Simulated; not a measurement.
# Na6O6, PBE: a self-consistent calculation at fixed positions

Program: an electronic-structure code (development build), plane waves with its own PAW datasets. The cell is a slab in vacuum. It was generated, and needn't be a real material.

## Input

Lengths are in Å, energies in eV and positions fractional. Keys for the starting density, mixing and convergence are left out.

```yaml
crystal:
  lattice:
    - [6.247747, 0.0, 0.0]
    - [-2.96202, 5.457018, 0.0]
    - [0.0, 0.0, 14.843838]
  atoms:
    - { symbol: Na, position: [0.376013, 0.980747, 0.178604] }
    - { symbol: Na, position: [0.628755, 0.626574, 0.190741] }
    - { symbol: Na, position: [0.980088, 0.344364, 0.174246] }
    - { symbol: O, position: [0.010102, 0.02624, 0.227084] }
    - { symbol: O, position: [0.994149, 0.999157, 0.115477] }
    - { symbol: Na, position: [0.731922, 0.004226, 0.031716] }
    - { symbol: Na, position: [0.244296, 0.2422, 0.029061] }
    - { symbol: Na, position: [0.024387, 0.708329, 0.028465] }
    - { symbol: O, position: [0.321657, 0.634805, 0.28817] }
    - { symbol: O, position: [0.27461, 0.646774, 0.070307] }
    - { symbol: O, position: [0.676761, 0.31446, 0.272558] }
    - { symbol: O, position: [0.636796, 0.309078, 0.078633] }
kpoints:
  mp_grid: { grid: [4, 4, 1], shift: [0.0, 0.0, 0.0] }
magnetization:
  spin_polarized: false
scf:
  occupations: { method: fermi_dirac }
  lower_state_search: "off"
hamiltonian:
  pseudopotentials: { kind: paw }
  xc: pbe
basis:
  ecutwfc: 420
```

## Result

- Free energy: -12311.6270 eV per cell, -1025.9689 eV per atom (its zero depends on the PAW datasets)
- Energy extrapolated to zero smearing: -12311.2851 eV per cell
- Valence electrons: 90
- k-points at the start of the run: 10
- Spin: not polarised

Electrons near each atom are the smooth valence density's integral over a sphere (radii in Å: Na 1.40, O 0.95). The spheres may overlap, only waves up to 11 Å⁻¹ are summed, and the values aren't ionic charges.

| Atom | Electrons |
|---|---|
| Na 1 | 8.31 |
| Na 2 | 8.26 |
| Na 3 | 8.46 |
| O 4 | 5.33 |
| O 5 | 5.57 |
| Na 6 | 8.45 |
| Na 7 | 8.50 |
| Na 8 | 8.74 |
| O 9 | 5.21 |
| O 10 | 5.50 |
| O 11 | 5.24 |
| O 12 | 5.44 |

Long-wave Fourier components of the smooth valence density, as the integral over the cell of the density times exp(-iG·r), in electrons:

| h k l | d, Å | Re | Im |
|---|---|---|---|
| 0 0 1 | 14.844 | 50.5 | -56.1 |
| 0 0 2 | 7.422 | -1.41 | -40.8 |
| 1 0 0 | 5.491 | 5.36 | -1.68 |
| 0 1 0 | 5.457 | 3.50 | -3.05 |
| 1 -1 0 | 5.352 | -1.54 | 2.21 |
| 1 0 1 | 5.150 | 8.39 | -2.23 |
| 1 0 -1 | 5.150 | 7.23 | -1.55 |
| 0 1 1 | 5.122 | 4.08 | -2.05 |
| 0 1 -1 | 5.122 | 8.70 | -1.77 |
| 1 -1 1 | 5.035 | 3.02 | 1.66 |
| 1 -1 -1 | 5.035 | -0.72 | -1.81 |
| 0 0 3 | 4.948 | 0.00 | -8.22 |
| 1 0 2 | 4.414 | 6.94 | -9.36 |
| 1 0 -2 | 4.414 | 6.21 | 2.04 |

This state isn't known to be the ground state.
